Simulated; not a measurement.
# SnBaO3, PBEsol: a self-consistent calculation at fixed positions

Program: an electronic-structure code (development build), plane waves with its own PAW datasets. The cell matches entry 1538370 of the Crystallography Open Database, at 1.031 times its volume per atom.

## Input

Lengths are in Å, energies in eV and positions fractional. Keys for the starting density, mixing and convergence are left out.

```yaml
crystal:
  lattice:
    - [4.149955, 0.0, 0.0]
    - [0.0, 4.149955, 0.0]
    - [0.0, 0.0, 4.149955]
  atoms:
    - { symbol: Sn, position: [0.0, 0.0, 0.0] }
    - { symbol: Ba, position: [0.5, 0.5, 0.5] }
    - { symbol: O, position: [0.5, 0.0, 0.0] }
    - { symbol: O, position: [0.0, 0.5, 0.0] }
    - { symbol: O, position: [0.0, 0.0, 0.5] }
kpoints:
  mp_grid: { grid: [4, 4, 4], shift: [0.5, 0.5, 0.5] }
magnetization:
  spin_polarized: false
scf:
  occupations: { method: methfessel_paxton, width: 0.0467 }
  lower_state_search: "off"
hamiltonian:
  pseudopotentials: { kind: paw }
  xc: pbesol
basis:
  ecutwfc: 420
```

## Result

- Free energy: -13498.7135 eV per cell, -2699.7427 eV per atom (its zero depends on the PAW datasets)
- Energy extrapolated to zero smearing: -13498.7135 eV per cell
- Valence electrons: 42
- k-points at the start of the run: 4
- Spin: not polarised

Electrons near each atom are the smooth valence density's integral over a sphere (radii in Å: Sn 1.40, Ba 1.40, O 0.95). The spheres may overlap, only waves up to 11 Å⁻¹ are summed, and the values aren't ionic charges.

| Atom | Electrons |
|---|---|
| Sn 1 | 12.68 |
| Ba 2 | 7.38 |
| O 3 | 5.68 |
| O 4 | 5.68 |
| O 5 | 5.68 |

Long-wave Fourier components of the smooth valence density, as its integral over the cell times exp(-iG·r), in electrons:

| h k l | d, Å | Re | Im |
|---|---|---|---|
| 0 0 1 | 4.150 | 9.78 | 0.00 |
| 0 1 0 | 4.150 | 9.78 | 0.00 |
| 1 0 0 | 4.150 | 9.78 | 0.00 |
| 0 1 1 | 2.934 | 6.69 | 0.00 |
| 0 1 -1 | 2.934 | 6.69 | 0.00 |
| 1 0 1 | 2.934 | 6.69 | 0.00 |
| 1 0 -1 | 2.934 | 6.69 | 0.00 |
| 1 1 0 | 2.934 | 6.69 | 0.00 |
| 1 -1 0 | 2.934 | 6.69 | 0.00 |
| 1 1 1 | 2.396 | -6.72 | 0.00 |
| 1 1 -1 | 2.396 | -6.72 | 0.00 |
| 1 -1 1 | 2.396 | -6.72 | 0.00 |
| 1 -1 -1 | 2.396 | -6.72 | 0.00 |
| 0 0 2 | 2.075 | 16.2 | 0.00 |

This state isn't known to be the ground state.
